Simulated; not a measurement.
# Ag2K4F8, a composed functional: a self-consistent calculation at fixed positions

Program: an electronic-structure code (development build), plane waves with its own PAW datasets. The cell is strained, with displaced atoms. It was generated, and needn't be a real material.

## Input

Lengths are in Å, energies in eV and positions fractional. Keys for the starting density, mixing and convergence are left out.

```yaml
crystal:
  lattice:
    - [6.038137, 0.096616, -0.048278]
    - [2.920359, -6.103423, -0.002776]
    - [0.050261, 0.021769, -6.392439]
  atoms:
    - { symbol: Ag, position: [0.524475, 0.984479, 0.496555] }
    - { symbol: Ag, position: [0.015725, 0.992451, 0.031577] }
    - { symbol: K, position: [0.142779, 0.732635, 0.475797] }
    - { symbol: K, position: [0.356907, 0.30386, 0.988019] }
    - { symbol: K, position: [0.850334, 0.296141, 0.52375] }
    - { symbol: K, position: [0.671177, 0.713893, 0.024303] }
    - { symbol: F, position: [0.681789, 0.679031, 0.435977] }
    - { symbol: F, position: [0.820614, 0.332927, 0.941093] }
    - { symbol: F, position: [0.328453, 0.325373, 0.573796] }
    - { symbol: F, position: [0.182014, 0.65707, 0.057633] }
    - { symbol: F, position: [0.280893, 0.935965, 0.721289] }
    - { symbol: F, position: [0.212704, 0.046886, 0.272646] }
    - { symbol: F, position: [0.711921, 0.072849, 0.237301] }
    - { symbol: F, position: [0.756574, 0.968613, 0.748262] }
kpoints:
  mp_grid: { grid: [4, 3, 3], shift: [0.0, 0.0, 0.0] }
magnetization:
  spin_polarized: false
scf:
  occupations: { method: fermi_dirac, width: 0.0121 }
  lower_state_search: "off"
hamiltonian:
  pseudopotentials: { kind: paw }
  xc: { exchange: { rpw86: 0.11, slater: 0.89 }, correlation: pbe }
basis:
  ecutwfc: 420
```

## Result

- Free energy: -27106.8359 eV per cell, -1936.2026 eV per atom (its zero depends on the PAW datasets)
- Energy extrapolated to zero smearing: -27106.8338 eV per cell
- Valence electrons: 130
- k-points at the start of the run: 19
- Spin: not polarised

Electrons near each atom are the smooth valence density's integral over a sphere (radii in Å: Ag 1.40, K 1.40, F 0.96). The spheres may overlap, only waves up to 11 Å⁻¹ are summed, and the values aren't ionic charges.

| Atom | Electrons |
|---|---|
| Ag 1 | 18.25 |
| Ag 2 | 18.08 |
| K 3 | 7.87 |
| K 4 | 7.91 |
| K 5 | 7.85 |
| K 6 | 7.86 |
| F 7 | 6.69 |
| F 8 | 6.62 |
| F 9 | 6.61 |
| F 10 | 6.66 |
| F 11 | 6.62 |
| F 12 | 6.64 |
| F 13 | 6.64 |
| F 14 | 6.62 |

Long-wave Fourier components of the smooth valence density, as its integral over the cell times exp(-iG·r), in electrons:

| h k l | d, Å | Re | Im |
|---|---|---|---|
| 0 0 1 | 6.392 | -1.54 | -3.84 |
| 0 1 0 | 6.149 | 38.8 | 1.76 |
| 1 0 0 | 5.488 | -0.34 | 1.99 |
| 1 1 0 | 5.351 | 0.96 | 1.25 |
| 0 1 -1 | 4.446 | -7.89 | 1.61 |
| 0 1 1 | 4.417 | -0.01 | -4.95 |
| 1 0 1 | 4.199 | 24.6 | -4.95 |
| 1 0 -1 | 4.129 | 24.6 | 2.34 |
| 1 1 1 | 4.125 | 25.9 | -0.26 |
| 1 1 -1 | 4.081 | 26.7 | 5.35 |
| 1 -1 0 | 3.443 | -1.63 | 0.42 |
| 1 2 0 | 3.342 | 3.14 | -2.61 |
| 0 0 2 | 3.196 | 39.4 | -7.05 |
| 0 2 0 | 3.075 | 12.3 | 4.97 |

This state isn't known to be the ground state.
